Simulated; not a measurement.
# PPb3Cl3, r2SCAN: a self-consistent calculation at fixed positions

Program: an electronic-structure code (development build), plane waves with its own PAW datasets. The cell is a known structure type with other elements put in, then strained and with its atoms displaced. It was generated, and needn't be a real material.

## Input

Lengths are in Å, energies in eV and positions fractional. Keys for the starting density, mixing and convergence are left out.

```yaml
crystal:
  lattice:
    - [5.818375, 0.026068, 0.013104]
    - [0.026068, 5.854687, 0.054454]
    - [0.013104, 0.054454, 5.940586]
  atoms:
    - { symbol: P, position: [0.993994, 0.978819, 0.026803] }
    - { symbol: Pb, position: [0.480983, 0.984152, 0.009401] }
    - { symbol: Pb, position: [0.041879, 0.493787, 0.029356] }
    - { symbol: Pb, position: [0.969007, 0.015225, 0.493702] }
    - { symbol: Cl, position: [0.971758, 0.526748, 0.518645] }
    - { symbol: Cl, position: [0.479731, 0.984077, 0.50084] }
    - { symbol: Cl, position: [0.511285, 0.472363, 0.964235] }
kpoints:
  mp_grid: { grid: [3, 3, 3], shift: [0.5, 0.0, 0.0] }
magnetization:
  spin_polarized: false
scf:
  occupations: { method: fermi_dirac, width: 0.0342 }
  lower_state_search: "off"
hamiltonian:
  pseudopotentials: { kind: paw }
  xc: r2scan
basis:
  ecutwfc: 500
```

## Result

- Free energy: -39777.7434 eV per cell, -5682.5348 eV per atom (its zero depends on the PAW datasets)
- Energy extrapolated to zero smearing: -39777.7433 eV per cell
- Valence electrons: 68
- k-points at the start of the run: 14
- Spin: not polarised

Electrons near each atom are the smooth valence density's integral over a sphere (radii in Å: P 1.39, Pb 1.40, Cl 1.28). The spheres may overlap, only waves up to 11 Å⁻¹ are summed, and the values aren't ionic charges.

| Atom | Electrons |
|---|---|
| P 1 | 4.41 |
| Pb 2 | 11.84 |
| Pb 3 | 11.87 |
| Pb 4 | 11.87 |
| Cl 5 | 6.21 |
| Cl 6 | 6.21 |
| Cl 7 | 6.22 |

Long-wave Fourier components of the smooth valence density, as its integral over the cell times exp(-iG·r), in electrons:

| h k l | d, Å | Re | Im |
|---|---|---|---|
| 0 0 1 | 5.940 | 9.14 | -1.85 |
| 0 1 0 | 5.854 | 9.51 | 0.68 |
| 1 0 0 | 5.818 | 8.98 | -1.24 |
| 0 1 1 | 4.208 | -11.2 | -1.58 |
| 1 0 1 | 4.165 | -12.1 | -7.90 |
| 1 0 -1 | 4.147 | -10.8 | -2.66 |
| 1 1 0 | 4.145 | -10.9 | 0.85 |
| 0 1 -1 | 4.131 | -11.3 | 1.08 |
| 1 -1 0 | 4.108 | -11.2 | 2.15 |
| 1 1 1 | 3.425 | -9.94 | 2.65 |
| 1 -1 -1 | 3.395 | -10.9 | -1.47 |
| 1 1 -1 | 3.374 | -10.4 | -0.73 |
| 1 -1 1 | 3.363 | -9.21 | 1.86 |
| 0 0 2 | 2.970 | 33.3 | -2.99 |

This state isn't known to be the ground state.
